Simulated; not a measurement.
# Pd6Yb2B2, PBE: a self-consistent calculation at fixed positions

Program: an electronic-structure code (development build), plane waves with its own PAW datasets. The cell is strained, with displaced atoms. It was generated, and needn't be a real material.

## Input

Lengths are in Å, energies in eV and positions fractional. Keys for the starting density, mixing and convergence are left out.

```yaml
crystal:
  lattice:
    - [8.287667, 0.027491, -0.013565]
    - [0.013746, 4.160741, 0.020902]
    - [-0.006783, 0.020902, 4.137736]
  atoms:
    - { symbol: Pd, position: [0.994566, 0.479493, 0.488811] }
    - { symbol: Pd, position: [0.504513, 0.506107, 0.449455] }
    - { symbol: Pd, position: [0.235657, 0.997851, 0.495383] }
    - { symbol: Pd, position: [0.732646, 0.987054, 0.493754] }
    - { symbol: Pd, position: [0.236686, 0.511015, 0.009664] }
    - { symbol: Pd, position: [0.750489, 0.486182, 0.995538] }
    - { symbol: Yb, position: [0.007088, 0.969158, 0.975849] }
    - { symbol: Yb, position: [0.501587, 0.004494, 0.000944] }
    - { symbol: B, position: [0.249426, 0.490052, 0.479265] }
    - { symbol: B, position: [0.758161, 0.516339, 0.491024] }
kpoints:
  mp_grid: { grid: [2, 4, 4], shift: [0.5, 0.0, 0.0] }
magnetization:
  spin_polarized: false
scf:
  occupations: { method: fermi_dirac }
  lower_state_search: "off"
hamiltonian:
  pseudopotentials: { kind: paw }
  xc: pbe
basis:
  ecutwfc: 420
```

## Result

- Free energy: -69743.3125 eV per cell, -6974.3313 eV per atom (its zero depends on the PAW datasets)
- Energy extrapolated to zero smearing: -69743.0956 eV per cell
- Valence electrons: 162
- k-points at the start of the run: 16
- Spin: not polarised

Electrons near each atom are the smooth valence density's integral over a sphere (radii in Å: Pd 1.40, Yb 1.40, B 1.15). The spheres may overlap, only waves up to 11 Å⁻¹ are summed, and the values aren't ionic charges.

| Atom | Electrons |
|---|---|
| Pd 1 | 17.72 |
| Pd 2 | 17.64 |
| Pd 3 | 17.66 |
| Pd 4 | 17.67 |
| Pd 5 | 17.70 |
| Pd 6 | 17.66 |
| Yb 7 | 22.24 |
| Yb 8 | 22.21 |
| B 9 | 3.42 |
| B 10 | 3.55 |

Long-wave Fourier components of the smooth valence density, as its integral over the cell times exp(-iG·r), in electrons:

| h k l | d, Å | Re | Im |
|---|---|---|---|
| 1 0 0 | 8.287 | 1.27 | 0.30 |
| 0 1 0 | 4.160 | 5.95 | 3.08 |
| 2 0 0 | 4.144 | 6.79 | -9.64 |
| 0 0 1 | 4.138 | 6.68 | -4.45 |
| 1 1 0 | 3.728 | -0.68 | 0.24 |
| 1 -1 0 | 3.708 | -2.83 | -3.34 |
| 1 0 -1 | 3.707 | 1.39 | -7.46 |
| 1 0 1 | 3.697 | -0.45 | 4.74 |
| 0 1 1 | 2.949 | 10.8 | 8.90 |
| 2 1 0 | 2.946 | 13.0 | -4.04 |
| 2 0 -1 | 2.933 | 12.5 | 1.26 |
| 2 -1 0 | 2.926 | 11.4 | -5.43 |
| 2 0 1 | 2.923 | 12.0 | -0.02 |
| 0 1 -1 | 2.919 | 11.4 | -4.19 |

This state isn't known to be the ground state.
